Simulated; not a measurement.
# Pd4Lu4Pb2, r2SCAN: a self-consistent calculation at fixed positions

Program: an electronic-structure code (development build), plane waves with its own PAW datasets. The cell is strained, with displaced atoms. It was generated, and needn't be a real material.

## Input

Lengths are in Å, energies in eV and positions fractional. Keys for the starting density, mixing and convergence are left out.

```yaml
crystal:
  lattice:
    - [7.808218, 0.038879, 0.224397]
    - [0.038879, 7.63847, -0.059205]
    - [0.103839, -0.027397, 3.404036]
  atoms:
    - { symbol: Pd, position: [0.363165, 0.868973, 0.980717] }
    - { symbol: Pd, position: [0.136776, 0.369492, 0.010094] }
    - { symbol: Pd, position: [0.623951, 0.134491, 0.002949] }
    - { symbol: Pd, position: [0.880562, 0.633833, 0.00315] }
    - { symbol: Lu, position: [0.167084, 0.670234, 0.479007] }
    - { symbol: Lu, position: [0.322689, 0.161719, 0.504531] }
    - { symbol: Lu, position: [0.831879, 0.338421, 0.511165] }
    - { symbol: Lu, position: [0.678416, 0.837574, 0.450422] }
    - { symbol: Pb, position: [0.991487, 0.005595, 0.979217] }
    - { symbol: Pb, position: [0.506459, 0.496614, 0.996444] }
kpoints:
  mp_grid: { grid: [3, 3, 5], shift: [0.0, 0.0, 0.5] }
magnetization:
  spin_polarized: false
scf:
  occupations: { method: fermi_dirac }
  lower_state_search: "off"
hamiltonian:
  pseudopotentials: { kind: paw }
  xc: r2scan
basis:
  ecutwfc: 500
```

## Result

- Free energy: -110767.8473 eV per cell, -11076.7847 eV per atom (its zero depends on the PAW datasets)
- Energy extrapolated to zero smearing: -110767.7797 eV per cell
- Valence electrons: 200
- k-points at the start of the run: 23
- Spin: not polarised

Electrons near each atom are the smooth valence density's integral over a sphere (radii in Å: Pd 1.40, Lu 1.40, Pb 1.40). The spheres may overlap, only waves up to 11 Å⁻¹ are summed, and the values aren't ionic charges.

| Atom | Electrons |
|---|---|
| Pd 1 | 17.48 |
| Pd 2 | 17.51 |
| Pd 3 | 17.49 |
| Pd 4 | 17.55 |
| Lu 5 | 22.98 |
| Lu 6 | 22.98 |
| Lu 7 | 22.94 |
| Lu 8 | 22.95 |
| Pb 9 | 12.21 |
| Pb 10 | 12.17 |

Long-wave Fourier components of the smooth valence density, as its integral over the cell times exp(-iG·r), in electrons:

| h k l | d, Å | Re | Im |
|---|---|---|---|
| 1 0 0 | 7.797 | 2.98 | -0.87 |
| 0 1 0 | 7.637 | 0.87 | -0.03 |
| 1 1 0 | 5.486 | -27.7 | 1.64 |
| 1 -1 0 | 5.427 | -27.0 | -2.86 |
| 2 0 0 | 3.899 | -28.1 | 0.24 |
| 0 2 0 | 3.819 | -22.9 | 0.80 |
| 2 1 0 | 3.488 | 11.3 | 1.10 |
| 2 -1 0 | 3.457 | -17.3 | 1.54 |
| 1 2 0 | 3.444 | -22.0 | 0.83 |
| 1 -2 0 | 3.415 | 18.7 | 2.18 |
| 0 0 1 | 3.399 | -4.37 | -4.71 |
| 1 0 1 | 3.186 | 0.95 | 0.74 |
| 0 1 -1 | 3.124 | -7.07 | -0.48 |
| 0 1 1 | 3.087 | 5.96 | 0.08 |

This state isn't known to be the ground state.
